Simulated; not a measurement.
# Si4As8, r2SCAN with spin-orbit coupling: a self-consistent calculation at fixed positions

Program: an electronic-structure code (development build), plane waves with its own PAW datasets. The cell is strained, with displaced atoms. It was generated, and needn't be a real material.

## Input

Lengths are in Å, energies in eV and positions fractional. Keys for the starting density, mixing and convergence are left out.

```yaml
crystal:
  lattice:
    - [5.950588, -0.022111, 0.018998]
    - [-0.022111, 5.918926, 0.007689]
    - [0.018998, 0.007689, 5.934715]
  atoms:
    - { symbol: Si, position: [0.017182, 0.013541, 0.00552] }
    - { symbol: Si, position: [0.495445, 0.986775, 0.528014] }
    - { symbol: Si, position: [0.499538, 0.507231, 0.000801] }
    - { symbol: Si, position: [0.997906, 0.513046, 0.514267] }
    - { symbol: As, position: [0.390061, 0.38515, 0.374349] }
    - { symbol: As, position: [0.109248, 0.615128, 0.871259] }
    - { symbol: As, position: [0.867575, 0.116009, 0.604241] }
    - { symbol: As, position: [0.604664, 0.896566, 0.126165] }
    - { symbol: As, position: [0.606174, 0.616582, 0.620833] }
    - { symbol: As, position: [0.881771, 0.395271, 0.115224] }
    - { symbol: As, position: [0.120871, 0.887612, 0.386104] }
    - { symbol: As, position: [0.404286, 0.103502, 0.889041] }
kpoints:
  mp_grid: { grid: [3, 3, 3], shift: [0.0, 0.5, 0.5] }
magnetization:
  noncollinear: true
  spin_orbit: true
scf:
  occupations: { method: fermi_dirac }
hamiltonian:
  pseudopotentials: { kind: paw_fr }
  xc: r2scan
basis:
  ecutwfc: 500
```

## Result

- Free energy: -41446.7772 eV per cell, -3453.8981 eV per atom (its zero depends on the PAW datasets)
- Energy extrapolated to zero smearing: -41446.7426 eV per cell
- Valence electrons: 136
- k-points at the start of the run: 14
- Spin: spinor wavefunctions, with every site's spin moment under 0.01 μB

Electrons near each atom are the smooth valence density's integral over a sphere (radii in Å: Si 1.40, As 1.40). The spheres may overlap, only waves up to 11 Å⁻¹ are summed, and the values aren't ionic charges.

| Atom | Electrons |
|---|---|
| Si 1 | 3.42 |
| Si 2 | 3.73 |
| Si 3 | 3.57 |
| Si 4 | 3.57 |
| As 5 | 14.26 |
| As 6 | 14.38 |
| As 7 | 14.29 |
| As 8 | 14.37 |
| As 9 | 14.39 |
| As 10 | 14.29 |
| As 11 | 14.33 |
| As 12 | 14.52 |

Long-wave Fourier components of the smooth valence density, as the integral over the cell of the density times exp(-iG·r), in electrons:

| h k l | d, Å | Re | Im |
|---|---|---|---|
| 1 0 0 | 5.950 | -3.52 | 1.26 |
| 0 0 1 | 5.935 | -0.87 | -0.40 |
| 0 1 0 | 5.919 | 0.84 | 0.90 |
| 1 0 1 | 4.215 | -1.77 | 0.13 |
| 1 -1 0 | 4.212 | -5.49 | -0.79 |
| 0 1 1 | 4.196 | -2.45 | -1.71 |
| 1 0 -1 | 4.189 | 0.01 | -0.55 |
| 0 1 -1 | 4.185 | 1.53 | 0.39 |
| 1 1 0 | 4.181 | -0.12 | 0.77 |
| 1 -1 1 | 3.439 | -31.6 | -4.39 |
| 1 -1 -1 | 3.431 | -30.3 | 0.05 |
| 1 1 1 | 3.428 | -33.4 | -0.84 |
| 1 1 -1 | 3.408 | -30.9 | -0.51 |
| 2 0 0 | 2.975 | 16.9 | -0.23 |

This state isn't known to be the ground state.
